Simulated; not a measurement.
# ErS2Ru, a composed functional: a self-consistent calculation at fixed positions

Program: an electronic-structure code (development build), plane waves with its own PAW datasets. The cell is a known structure type with other elements put in, then strained and with its atoms displaced. It was generated, and needn't be a real material.

## Input

Lengths are in Å, energies in eV and positions fractional. Keys for the starting density, mixing and convergence are left out.

```yaml
crystal:
  lattice:
    - [1.831622, 3.17788, -0.000607]
    - [-1.838101, 3.18162, -0.000456]
    - [0.001873, -2.120993, 6.93287]
  atoms:
    - { symbol: Er, position: [0.081075, 0.009613, 0.010137] }
    - { symbol: S, position: [0.320956, 0.224734, 0.820041] }
    - { symbol: S, position: [0.77186, 0.761885, 0.197133] }
    - { symbol: Ru, position: [0.450101, 0.444455, 0.478348] }
kpoints:
  mp_grid: { grid: [6, 6, 3], shift: [0.0, 0.5, 0.0] }
magnetization:
  spin_polarized: false
scf:
  occupations: { method: gaussian, width: 0.1033 }
  lower_state_search: "off"
hamiltonian:
  pseudopotentials: { kind: paw }
  xc: { exchange: pbe, correlation: lyp }
basis:
  ecutwfc: 420
```

## Result

- Free energy: -19758.6698 eV per cell, -4939.6675 eV per atom (its zero depends on the PAW datasets)
- Energy extrapolated to zero smearing: -19758.6195 eV per cell
- Valence electrons: 50
- k-points at the start of the run: 54
- Spin: not polarised

Electrons near each atom are the smooth valence density's integral over a sphere (radii in Å: Er 1.40, S 1.32, Ru 1.40). The spheres may overlap, only waves up to 11 Å⁻¹ are summed, and the values aren't ionic charges.

| Atom | Electrons |
|---|---|
| Er 1 | 20.58 |
| S 2 | 5.54 |
| S 3 | 5.55 |
| Ru 4 | 14.52 |

Long-wave Fourier components of the smooth valence density, as its integral over the cell times exp(-iG·r), in electrons:

| h k l | d, Å | Re | Im |
|---|---|---|---|
| 0 0 1 | 6.933 | 9.57 | -3.42 |
| 0 0 2 | 3.466 | 21.6 | 1.46 |
| 0 1 0 | 3.145 | 6.26 | -4.34 |
| 1 1 -1 | 3.143 | 2.54 | -11.9 |
| 1 0 0 | 3.139 | 2.73 | -10.2 |
| 0 1 -1 | 3.042 | 19.5 | 1.64 |
| 1 1 0 | 3.041 | 14.7 | -0.60 |
| 1 0 -1 | 3.037 | 17.7 | -3.39 |
| 0 1 1 | 2.713 | 25.5 | 2.35 |
| 1 1 -2 | 2.713 | 23.5 | -2.91 |
| 1 0 1 | 2.710 | 22.7 | -4.80 |
| 0 1 -2 | 2.527 | 1.77 | -0.19 |
| 1 1 1 | 2.526 | 3.19 | -13.0 |
| 1 0 -2 | 2.524 | 1.61 | -4.71 |

This state isn't known to be the ground state.
